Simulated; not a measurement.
# Zn2LiSb2, r2SCAN with spin-orbit coupling: a self-consistent calculation at fixed positions

Program: an electronic-structure code (development build), plane waves with its own PAW datasets. The cell is a known structure type with other elements put in, at an estimated volume. It was generated, and needn't be a real material.

## Input

Lengths are in Å, energies in eV and positions fractional. Keys for the starting density, mixing and convergence are left out.

```yaml
crystal:
  lattice:
    - [4.252363, 0.0, 0.0]
    - [-2.126182, 3.682656, 0.0]
    - [0.0, 0.0, 7.146958]
  atoms:
    - { symbol: Zn, position: [0.3333, 0.6667, 0.6307] }
    - { symbol: Zn, position: [0.6667, 0.3333, 0.3693] }
    - { symbol: Li, position: [0.0, 0.0, 0.0] }
    - { symbol: Sb, position: [0.3333, 0.6667, 0.2571] }
    - { symbol: Sb, position: [0.6667, 0.3333, 0.7429] }
kpoints:
  mp_grid: { grid: [5, 5, 3], shift: [0.0, 0.0, 0.5] }
magnetization:
  noncollinear: true
  spin_orbit: true
scf:
  occupations: { method: methfessel_paxton, width: 0.0117 }
hamiltonian:
  pseudopotentials: { kind: paw_fr }
  xc: r2scan
basis:
  ecutwfc: 500
```

## Result

- Free energy: -19829.6053 eV per cell, -3965.9211 eV per atom (its zero depends on the PAW datasets)
- Energy extrapolated to zero smearing: -19829.6053 eV per cell
- Valence electrons: 57
- k-points at the start of the run: 24
- Spin: spinor wavefunctions, with every site's spin moment under 0.01 μB

Electrons near each atom are the smooth valence density's integral over a sphere (radii in Å: Zn 1.40, Li 1.40, Sb 1.40). The spheres may overlap, only waves up to 11 Å⁻¹ are summed, and the values aren't ionic charges.

| Atom | Electrons |
|---|---|
| Zn 1 | 11.44 |
| Zn 2 | 11.44 |
| Li 3 | 2.44 |
| Sb 4 | 13.31 |
| Sb 5 | 13.31 |

Long-wave Fourier components of the smooth valence density, as its integral over the cell times exp(-iG·r), in electrons:

| h k l | d, Å | Re | Im |
|---|---|---|---|
| 0 0 1 | 7.147 | -13.7 | 0.00 |
| 0 1 0 | 3.683 | -17.7 | 0.00 |
| 1 0 0 | 3.683 | -17.7 | 0.00 |
| 1 -1 0 | 3.683 | -17.7 | 0.00 |
| 0 0 2 | 3.574 | -19.6 | 0.00 |
| 0 1 1 | 3.274 | 13.6 | 0.00 |
| 0 1 -1 | 3.274 | 2.96 | 0.00 |
| 1 0 1 | 3.274 | 2.96 | 0.00 |
| 1 0 -1 | 3.274 | 13.6 | 0.00 |
| 1 -1 1 | 3.274 | 13.6 | 0.00 |
| 1 -1 -1 | 3.274 | 2.97 | 0.00 |
| 0 1 2 | 2.565 | 21.9 | 0.00 |
| 0 1 -2 | 2.565 | -2.18 | 0.00 |
| 1 0 2 | 2.565 | -2.18 | 0.00 |

This state isn't known to be the ground state.
